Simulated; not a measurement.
# AuCa3Mg3NF3, r2SCAN: a self-consistent calculation at fixed positions

Program: an electronic-structure code (development build), plane waves with its own PAW datasets. The cell is a stack of two films. It was generated, and needn't be a real material.

## Input

Lengths are in Å, energies in eV and positions fractional. Keys for the starting density, mixing and convergence are left out.

```yaml
crystal:
  lattice:
    - [3.684205, -0.039451, -0.089825]
    - [-0.04966, 4.733045, 0.037788]
    - [-0.25433, 0.084998, 10.244451]
  atoms:
    - { symbol: Au, position: [0.848712, 0.881055, 0.071538] }
    - { symbol: Ca, position: [0.324025, 0.822042, 0.33597] }
    - { symbol: Ca, position: [0.833331, 0.328609, 0.389604] }
    - { symbol: Ca, position: [0.379052, 0.357224, 0.16343] }
    - { symbol: Mg, position: [0.57963, 0.232916, 0.839624] }
    - { symbol: Mg, position: [0.617399, 0.738892, 0.62332] }
    - { symbol: Mg, position: [0.091587, 0.736562, 0.840504] }
    - { symbol: "N", position: [0.543448, 0.709746, 0.841015] }
    - { symbol: F, position: [0.083179, 0.700398, 0.630589] }
    - { symbol: F, position: [0.122788, 0.20173, 0.849943] }
    - { symbol: F, position: [0.614486, 0.226657, 0.626093] }
kpoints:
  mp_grid: { grid: [5, 4, 2], shift: [0.5, 0.0, 0.0] }
magnetization:
  spin_polarized: false
scf:
  occupations: { method: fermi_dirac }
  lower_state_search: "off"
hamiltonian:
  pseudopotentials: { kind: paw }
  xc: r2scan
basis:
  ecutwfc: 500
```

## Result

- Free energy: -27225.6495 eV per cell, -2475.0590 eV per atom (its zero depends on the PAW datasets)
- Energy extrapolated to zero smearing: -27225.5861 eV per cell
- Valence electrons: 105
- k-points at the start of the run: 22
- Spin: not polarised

Electrons near each atom are the smooth valence density's integral over a sphere (radii in Å: Au 1.40, Ca 1.40, Mg 1.40, N 1.02, F 0.96). The spheres may overlap, only waves up to 11 Å⁻¹ are summed, and the values aren't ionic charges.

| Atom | Electrons |
|---|---|
| Au 1 | 17.85 |
| Ca 2 | 8.69 |
| Ca 3 | 8.66 |
| Ca 4 | 8.60 |
| Mg 5 | 10.02 |
| Mg 6 | 9.90 |
| Mg 7 | 10.31 |
| N 8 | 5.00 |
| F 9 | 6.84 |
| F 10 | 6.85 |
| F 11 | 6.71 |

Long-wave Fourier components of the smooth valence density, as its integral over the cell times exp(-iG·r), in electrons:

| h k l | d, Å | Re | Im |
|---|---|---|---|
| 0 0 1 | 10.234 | 9.84 | 12.5 |
| 0 0 2 | 5.117 | -7.60 | -0.41 |
| 0 1 0 | 4.732 | 5.77 | 11.3 |
| 0 1 1 | 4.321 | 6.99 | -0.67 |
| 0 1 -1 | 4.270 | 13.5 | 3.04 |
| 1 0 0 | 3.680 | -1.42 | 9.10 |
| 1 0 -1 | 3.518 | 9.32 | 2.26 |
| 0 1 2 | 3.501 | 18.1 | 1.89 |
| 0 1 -2 | 3.448 | -6.08 | 6.60 |
| 0 0 3 | 3.411 | -4.50 | -1.56 |
| 1 0 1 | 3.410 | 5.80 | -2.92 |
| 1 0 -2 | 3.060 | -4.91 | 8.92 |
| 1 -1 0 | 2.934 | 1.15 | -6.20 |
| 1 0 2 | 2.921 | 20.0 | 15.6 |

This state isn't known to be the ground state.
